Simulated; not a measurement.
# Cl13Co, r2SCAN: a self-consistent calculation at fixed positions

Program: an electronic-structure code (development build), plane waves with its own PAW datasets. The cell is a known structure type with other elements put in, then strained and with its atoms displaced. It was generated, and needn't be a real material.

## Input

Lengths are in Å, energies in eV and positions fractional. Keys for the starting density, mixing and convergence are left out.

```yaml
crystal:
  lattice:
    - [4.494514, 4.60226, 4.886037]
    - [4.46189, -4.585239, 4.899895]
    - [3.63782, 0.020295, -4.879008]
  atoms:
    - { symbol: Cl, position: [0.377268, 0.782798, 0.319447] }
    - { symbol: Cl, position: [0.204102, 0.621907, 0.668711] }
    - { symbol: Cl, position: [0.617501, 0.233633, 0.680841] }
    - { symbol: Cl, position: [0.777913, 0.376134, 0.336201] }
    - { symbol: Co, position: [0.991497, 0.998139, 0.493907] }
    - { symbol: Cl, position: [0.352265, 0.001514, 0.810349] }
    - { symbol: Cl, position: [0.976157, 0.659046, 0.188498] }
    - { symbol: Cl, position: [0.65796, 0.998611, 0.201255] }
    - { symbol: Cl, position: [0.994976, 0.360074, 0.786491] }
    - { symbol: Cl, position: [0.223297, 0.216301, 0.364641] }
    - { symbol: Cl, position: [0.783193, 0.76474, 0.652149] }
    - { symbol: Cl, position: [0.589107, 0.620187, 0.923537] }
    - { symbol: Cl, position: [0.394934, 0.376747, 0.065283] }
    - { symbol: Cl, position: [0.0007, 0.997223, 0.974764] }
kpoints:
  mp_grid: { grid: [3, 3, 3], shift: [0.0, 0.0, 0.0] }
magnetization:
  spin_polarized: false
scf:
  occupations: { method: gaussian, width: 0.1312 }
  lower_state_search: "off"
hamiltonian:
  pseudopotentials: { kind: paw }
  xc: r2scan
basis:
  ecutwfc: 500
```

## Result

- Free energy: -19204.7008 eV per cell, -1371.7643 eV per atom (its zero depends on the PAW datasets)
- Energy extrapolated to zero smearing: -19204.5250 eV per cell
- Valence electrons: 108
- k-points at the start of the run: 14
- Spin: not polarised

Electrons near each atom are the smooth valence density's integral over a sphere (radii in Å: Cl 1.28, Co 1.39). The spheres may overlap, only waves up to 11 Å⁻¹ are summed, and the values aren't ionic charges.

| Atom | Electrons |
|---|---|
| Cl 1 | 5.87 |
| Cl 2 | 5.87 |
| Cl 3 | 5.86 |
| Cl 4 | 5.87 |
| Co 5 | 15.43 |
| Cl 6 | 5.87 |
| Cl 7 | 5.88 |
| Cl 8 | 5.88 |
| Cl 9 | 5.86 |
| Cl 10 | 5.87 |
| Cl 11 | 5.87 |
| Cl 12 | 5.81 |
| Cl 13 | 5.82 |
| Cl 14 | 5.90 |

Long-wave Fourier components of the smooth valence density, as its integral over the cell times exp(-iG·r), in electrons:

| h k l | d, Å | Re | Im |
|---|---|---|---|
| 1 0 0 | 7.522 | 13.2 | 1.62 |
| 0 1 0 | 7.495 | 13.0 | 0.61 |
| 1 1 0 | 6.515 | 10.8 | 0.93 |
| 0 0 1 | 5.978 | -9.61 | 1.30 |
| 0 1 -1 | 4.957 | -12.3 | 2.80 |
| 1 0 -1 | 4.933 | -15.4 | -1.52 |
| 1 1 -1 | 4.885 | -12.4 | 0.23 |
| 1 -1 0 | 4.594 | 11.7 | -1.54 |
| 1 0 1 | 4.462 | -14.3 | -0.25 |
| 0 1 1 | 4.433 | -12.1 | -0.73 |
| 1 1 1 | 4.042 | -8.81 | -0.06 |
| 2 1 0 | 3.933 | 7.73 | 2.63 |
| 1 2 0 | 3.921 | 10.6 | 0.04 |
| 2 0 0 | 3.761 | 10.9 | 2.96 |

This state isn't known to be the ground state.
